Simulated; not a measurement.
# NaClO4Ga2CdS4, revPBE: a self-consistent calculation at fixed positions

Program: an electronic-structure code (development build), plane waves with its own PAW datasets. The cell is a stack of two films. It was generated, and needn't be a real material.

## Input

Lengths are in Å, energies in eV and positions fractional. Keys for the starting density, mixing and convergence are left out.

```yaml
crystal:
  lattice:
    - [5.322543, -0.024032, 0.002901]
    - [0.024032, -5.374662, 0.013655]
    - [0.005026, -0.02366, 9.226271]
  atoms:
    - { symbol: Na, position: [0.435136, 0.274745, 0.165928] }
    - { symbol: Cl, position: [0.909128, 0.839408, 0.159063] }
    - { symbol: O, position: [0.164035, 0.800864, 0.275675] }
    - { symbol: O, position: [0.920011, 0.063355, 0.096013] }
    - { symbol: O, position: [0.675748, 0.776158, 0.293531] }
    - { symbol: O, position: [0.902965, 0.542802, 0.085483] }
    - { symbol: Ga, position: [0.613124, 0.721126, 0.690264] }
    - { symbol: Ga, position: [0.045738, 0.727202, 0.451077] }
    - { symbol: Cd, position: [0.033895, 0.20307, 0.72979] }
    - { symbol: S, position: [0.388715, 0.483223, 0.560456] }
    - { symbol: S, position: [0.339812, 0.958425, 0.869162] }
    - { symbol: S, position: [0.805232, 0.96217, 0.557802] }
    - { symbol: S, position: [0.816389, 0.488176, 0.876195] }
kpoints:
  mp_grid: { grid: [4, 4, 2], shift: [0.5, 0.0, 0.0] }
magnetization:
  spin_polarized: false
scf:
  occupations: { method: methfessel_paxton, width: 0.0561 }
  lower_state_search: "off"
hamiltonian:
  pseudopotentials: { kind: paw }
  xc: revpbe
basis:
  ecutwfc: 420
```

## Result

- Free energy: -24286.5970 eV per cell, -1868.1998 eV per atom (its zero depends on the PAW datasets)
- Energy extrapolated to zero smearing: -24286.5964 eV per cell
- Valence electrons: 110
- k-points at the start of the run: 16
- Spin: not polarised

Electrons near each atom are the smooth valence density's integral over a sphere (radii in Å: Na 1.40, Cl 1.28, O 0.95, Ga 1.40, Cd 1.40, S 1.32). The spheres may overlap, only waves up to 11 Å⁻¹ are summed, and the values aren't ionic charges.

| Atom | Electrons |
|---|---|
| Na 1 | 8.05 |
| Cl 2 | 8.60 |
| O 3 | 5.72 |
| O 4 | 6.09 |
| O 5 | 5.52 |
| O 6 | 5.58 |
| Ga 7 | 12.55 |
| Ga 8 | 12.69 |
| Cd 9 | 18.92 |
| S 10 | 5.38 |
| S 11 | 5.24 |
| S 12 | 5.78 |
| S 13 | 5.35 |

Long-wave Fourier components of the smooth valence density, as its integral over the cell times exp(-iG·r), in electrons:

| h k l | d, Å | Re | Im |
|---|---|---|---|
| 0 0 1 | 9.226 | -6.13 | 8.35 |
| 0 1 0 | 5.374 | 5.11 | 13.9 |
| 1 0 0 | 5.322 | 23.1 | 7.74 |
| 0 1 1 | 4.654 | 16.4 | -16.7 |
| 0 1 -1 | 4.634 | -13.6 | -15.9 |
| 0 0 2 | 4.613 | -20.1 | -18.4 |
| 1 0 1 | 4.612 | -2.79 | 5.41 |
| 1 0 -1 | 4.608 | 0.54 | 2.18 |
| 1 1 0 | 3.799 | -3.19 | -5.07 |
| 1 -1 0 | 3.765 | 19.7 | 1.37 |
| 1 1 1 | 3.518 | 31.8 | -12.6 |
| 0 1 2 | 3.509 | -17.7 | 7.73 |
| 1 1 -1 | 3.507 | -39.7 | -5.88 |
| 0 1 -2 | 3.492 | 3.20 | 8.77 |

This state isn't known to be the ground state.
